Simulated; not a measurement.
# Ge2Gd2, r2SCAN: a self-consistent calculation at fixed positions

Program: an electronic-structure code (development build), plane waves with its own PAW datasets. The system is an isolated atom, molecule or cluster in a periodic box.

## Input

Lengths are in Å, energies in eV and positions fractional. Keys for the starting density, mixing and convergence are left out.

```yaml
crystal:
  lattice:
    - [10.941726, 0.0, 0.0]
    - [0.0, 11.37525, 0.0]
    - [0.0, 0.0, 14.06537]
  atoms:
    - { symbol: Ge, position: [0.527623605, 0.563413846, 0.518996682] }
    - { symbol: Gd, position: [0.394285161, 0.620741513, 0.693277882] }
    - { symbol: Gd, position: [0.486651601, 0.53299479, 0.306722118] }
    - { symbol: Ge, position: [0.605714839, 0.379258487, 0.453187369] }
kpoints:
  mp_grid: { grid: [1, 1, 1], shift: [0.0, 0.0, 0.0] }
magnetization:
  spin_polarized: false
scf:
  occupations: { method: fermi_dirac }
hamiltonian:
  pseudopotentials: { kind: paw }
  xc: r2scan
basis:
  ecutwfc: 500
```

## Result

- Free energy: -27276.4894 eV per cell, -6819.1223 eV per atom (its zero depends on the PAW datasets)
- Energy extrapolated to zero smearing: -27276.3929 eV per cell
- Valence electrons: 64
- k-points at the start of the run: 1
- Spin: not polarised

Electrons near each atom are the smooth valence density's integral over a sphere (radii in Å: Ge 1.40, Gd 1.40). The spheres may overlap, only waves up to 11 Å⁻¹ are summed, and the values aren't ionic charges.

| Atom | Electrons |
|---|---|
| Ge 1 | 12.83 |
| Gd 2 | 15.76 |
| Gd 3 | 15.83 |
| Ge 4 | 12.66 |

Long-wave Fourier components of the smooth valence density, as its integral over the cell times exp(-iG·r), in electrons:

| h k l | d, Å | Re | Im |
|---|---|---|---|
| 0 0 1 | 14.065 | -39.2 | -2.16 |
| 0 1 0 | 11.375 | -51.4 | 11.0 |
| 1 0 0 | 10.942 | -54.3 | -0.92 |
| 0 1 1 | 8.845 | 20.7 | 3.69 |
| 0 1 -1 | 8.845 | 42.2 | -6.51 |
| 1 0 1 | 8.636 | 43.8 | -1.72 |
| 1 0 -1 | 8.636 | 23.2 | -10.9 |
| 1 1 0 | 7.886 | 56.3 | -9.45 |
| 1 -1 0 | 7.886 | 32.6 | 10.3 |
| 0 0 2 | 7.033 | 0.07 | 4.34 |
| 1 1 1 | 6.878 | -33.3 | 4.63 |
| 1 1 -1 | 6.878 | -34.8 | 9.44 |
| 1 -1 1 | 6.878 | -35.0 | -8.33 |
| 1 -1 -1 | 6.878 | -6.25 | 13.2 |

This state isn't known to be the ground state.
